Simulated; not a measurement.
# Cl2Ba3O5Co2, a composed functional: a self-consistent calculation at fixed positions

Program: an electronic-structure code (development build), plane waves with its own PAW datasets. The cell is a slab in vacuum. It was generated, and needn't be a real material.

## Input

Lengths are in Å, energies in eV and positions fractional. Keys for the starting density, mixing and convergence are left out.

```yaml
crystal:
  lattice:
    - [5.440251, 0.0, 0.0]
    - [-0.155309, 12.137685, 0.0]
    - [0.0, 0.0, 19.29106033]
  atoms:
    - { symbol: Cl, position: [0.739163, 0.630827, 0.5593814] }
    - { symbol: Cl, position: [0.73963, 0.418714, 0.4406186] }
    - { symbol: Ba, position: [0.253979, 0.324469, 0.45738777] }
    - { symbol: Ba, position: [0.256489, 0.727856, 0.54351176] }
    - { symbol: Ba, position: [0.244053, 0.023902, 0.50207245] }
    - { symbol: O, position: [0.741536, 0.025214, 0.50027469] }
    - { symbol: O, position: [0.497383, 0.218576, 0.54514573] }
    - { symbol: O, position: [0.997884, 0.218164, 0.54227241] }
    - { symbol: O, position: [0.998298, 0.826325, 0.45542816] }
    - { symbol: O, position: [0.49202, 0.827925, 0.4563322] }
    - { symbol: Co, position: [0.75486, 0.870645, 0.52462307] }
    - { symbol: Co, position: [0.752085, 0.17165, 0.47852946] }
kpoints:
  mp_grid: { grid: [4, 2, 1], shift: [0.0, 0.0, 0.0] }
magnetization:
  spin_polarized: false
scf:
  occupations: { method: fermi_dirac }
  lower_state_search: "off"
hamiltonian:
  pseudopotentials: { kind: paw }
  xc: { exchange: r2scan, correlation: pbe }
efield:
  axis: 3
  dipole_correction: true
basis:
  ecutwfc: 500
```

## Result

- Free energy: -33162.7412 eV per cell, -2763.5618 eV per atom (its zero depends on the PAW datasets)
- Energy extrapolated to zero smearing: -33162.6612 eV per cell
- Valence electrons: 108
- k-points at the start of the run: 6
- Spin: not polarised

Electrons near each atom are the smooth valence density's integral over a sphere (radii in Å: Cl 1.28, Ba 1.40, O 0.95, Co 1.39). The spheres may overlap, only waves up to 11 Å⁻¹ are summed, and the values aren't ionic charges.

| Atom | Electrons |
|---|---|
| Cl 1 | 6.24 |
| Cl 2 | 6.25 |
| Ba 3 | 7.43 |
| Ba 4 | 7.46 |
| Ba 5 | 7.37 |
| O 6 | 5.67 |
| O 7 | 5.50 |
| O 8 | 5.53 |
| O 9 | 5.49 |
| O 10 | 5.50 |
| Co 11 | 16.56 |
| Co 12 | 16.88 |

Long-wave Fourier components of the smooth valence density, as its integral over the cell times exp(-iG·r), in electrons:

| h k l | d, Å | Re | Im |
|---|---|---|---|
| 0 0 1 | 19.291 | -103 | 0.47 |
| 0 1 0 | 12.138 | 26.0 | -3.44 |
| 0 1 1 | 10.273 | -30.9 | 4.60 |
| 0 1 -1 | 10.273 | -21.6 | 2.51 |
| 0 0 2 | 9.646 | 91.0 | -0.88 |
| 0 1 2 | 7.551 | 35.1 | -5.75 |
| 0 1 -2 | 7.551 | 18.5 | -1.96 |
| 0 0 3 | 6.430 | -73.0 | 1.18 |
| 0 2 0 | 6.069 | -23.1 | 6.74 |
| 0 2 1 | 5.789 | 28.0 | -8.45 |
| 0 2 -1 | 5.789 | 15.8 | -4.22 |
| 0 1 3 | 5.682 | -37.3 | 6.63 |
| 0 1 -3 | 5.682 | -16.8 | 1.78 |
| 1 0 0 | 5.440 | -0.63 | 27.8 |

This state isn't known to be the ground state.
